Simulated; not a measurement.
# SnLiMgPd, a composed functional +U: a self-consistent calculation at fixed positions

Program: an electronic-structure code (development build), plane waves with its own PAW datasets. The cell matches entry 7221473 of the Crystallography Open Database, at 1.007 times its volume per atom.

## Input

Lengths are in Å, energies in eV and positions fractional. Keys for the starting density, mixing and convergence are left out.

```yaml
crystal:
  lattice:
    - [0.0, 3.217299, 3.217299]
    - [3.217299, 0.0, 3.217299]
    - [3.217299, 3.217299, 0.0]
  atoms:
    - { symbol: Sn, position: [0.0, 0.0, 0.0] }
    - { symbol: Li, position: [0.75, 0.75, 0.75] }
    - { symbol: Mg, position: [0.5, 0.5, 0.5] }
    - { symbol: Pd, position: [0.25, 0.25, 0.25] }
kpoints:
  mp_grid: { grid: [5, 5, 5], shift: [0.0, 0.0, 0.0] }
magnetization:
  spin_polarized: false
scf:
  occupations: { method: gaussian, width: 0.1745 }
  lower_state_search: "off"
hamiltonian:
  pseudopotentials: { kind: paw }
  xc: { exchange: { slater: 0.48, rpbe: 0.52 }, correlation: lyp }
  hubbard: { projectors: atomic, sites: [{ species: Pd, l: d, u_eff: 2.58 }] }
basis:
  ecutwfc: 420
```

## Result

- Free energy: -14929.5766 eV per cell, -3732.3942 eV per atom (its zero depends on the PAW datasets)
- Energy extrapolated to zero smearing: -14929.5696 eV per cell
- Valence electrons: 45
- k-points at the start of the run: 10
- Spin: not polarised

Electrons near each atom are the smooth valence density's integral over a sphere (radii in Å: Sn 1.40, Li 1.40, Mg 1.40, Pd 1.40). The spheres may overlap, only waves up to 11 Å⁻¹ are summed, and the values aren't ionic charges.

| Atom | Electrons |
|---|---|
| Sn 1 | 12.39 |
| Li 2 | 2.87 |
| Mg 3 | 9.02 |
| Pd 4 | 17.45 |

Eigenvalues of the Hubbard occupation matrices (for one spin):

- Pd 4 4d: 0.97 0.97 0.97 0.99 0.99

Long-wave Fourier components of the smooth valence density, as its integral over the cell times exp(-iG·r), in electrons:

| h k l | d, Å | Re | Im |
|---|---|---|---|
| 0 0 1 | 3.715 | 1.86 | -11.4 |
| 0 1 0 | 3.715 | 1.86 | -11.4 |
| 1 0 0 | 3.715 | 1.86 | -11.4 |
| 1 1 1 | 3.715 | 1.86 | 11.4 |
| 0 1 1 | 3.217 | 1.70 | 0.00 |
| 1 0 1 | 3.217 | 1.70 | 0.00 |
| 1 1 0 | 3.217 | 1.70 | 0.00 |
| 0 1 -1 | 2.275 | 22.6 | 0.00 |
| 1 0 -1 | 2.275 | 22.6 | 0.00 |
| 1 1 2 | 2.275 | 22.6 | 0.00 |
| 1 2 1 | 2.275 | 22.6 | 0.00 |
| 1 -1 0 | 2.275 | 22.6 | 0.00 |
| 2 1 1 | 2.275 | 22.6 | 0.00 |
| 0 1 2 | 1.940 | -0.66 | 5.54 |

This state isn't known to be the ground state.
